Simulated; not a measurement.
# Br4Au4, r2SCAN: a self-consistent calculation at fixed positions

Program: an electronic-structure code (development build), plane waves with its own PAW datasets. The cell matches entry 1510610 of the Crystallography Open Database, at 0.986 times its volume per atom.

## Input

Lengths are in Å, energies in eV and positions fractional. Keys for the starting density, mixing and convergence are left out.

```yaml
crystal:
  lattice:
    - [4.276485, 0.0, 0.0]
    - [0.0, 4.276485, 0.0]
    - [0.0, 0.0, 12.090825]
  atoms:
    - { symbol: Br, position: [0.25, 0.25, 0.157] }
    - { symbol: Br, position: [0.25, 0.25, 0.657] }
    - { symbol: Br, position: [0.75, 0.75, 0.343] }
    - { symbol: Br, position: [0.75, 0.75, 0.843] }
    - { symbol: Au, position: [0.0, 0.0, 0.0] }
    - { symbol: Au, position: [0.5, 0.0, 0.5] }
    - { symbol: Au, position: [0.5, 0.5, 0.0] }
    - { symbol: Au, position: [0.0, 0.5, 0.5] }
kpoints:
  mp_grid: { grid: [4, 4, 2], shift: [0.5, 0.5, 0.0] }
magnetization:
  spin_polarized: false
scf:
  occupations: { method: fermi_dirac, width: 0.0265 }
  lower_state_search: "off"
hamiltonian:
  pseudopotentials: { kind: paw }
  xc: r2scan
basis:
  ecutwfc: 500
```

## Result

- Free energy: -63826.7059 eV per cell, -7978.3382 eV per atom (its zero depends on the PAW datasets)
- Energy extrapolated to zero smearing: -63826.7059 eV per cell
- Valence electrons: 104
- k-points at the start of the run: 6
- Spin: not polarised

Electrons near each atom are the smooth valence density's integral over a sphere (radii in Å: Br 1.40, Au 1.40). The spheres may overlap, only waves up to 11 Å⁻¹ are summed, and the values aren't ionic charges.

| Atom | Electrons |
|---|---|
| Br 1 | 6.20 |
| Br 2 | 6.20 |
| Br 3 | 6.20 |
| Br 4 | 6.20 |
| Au 5 | 17.88 |
| Au 6 | 17.88 |
| Au 7 | 17.88 |
| Au 8 | 17.88 |

Long-wave Fourier components of the smooth valence density, as its integral over the cell times exp(-iG·r), in electrons:

| h k l | d, Å | Re | Im |
|---|---|---|---|
| 0 0 2 | 6.045 | 57.9 | 0.00 |
| 0 1 2 | 3.491 | -13.1 | 0.00 |
| 0 1 -2 | 3.491 | 13.1 | 0.00 |
| 1 0 2 | 3.491 | -13.1 | 0.00 |
| 1 0 -2 | 3.491 | 13.1 | 0.00 |
| 1 1 0 | 3.024 | -11.2 | 0.00 |
| 1 -1 0 | 3.024 | 11.2 | 0.00 |
| 0 0 4 | 3.023 | 39.2 | 0.00 |
| 1 1 1 | 2.934 | 45.8 | 0.00 |
| 1 1 -1 | 2.934 | 45.8 | 0.00 |
| 1 -1 1 | 2.934 | 45.8 | 0.00 |
| 1 -1 -1 | 2.934 | 45.8 | 0.00 |
| 1 1 2 | 2.704 | 3.57 | 0.00 |
| 1 1 -2 | 2.704 | 3.57 | 0.00 |

This state isn't known to be the ground state.
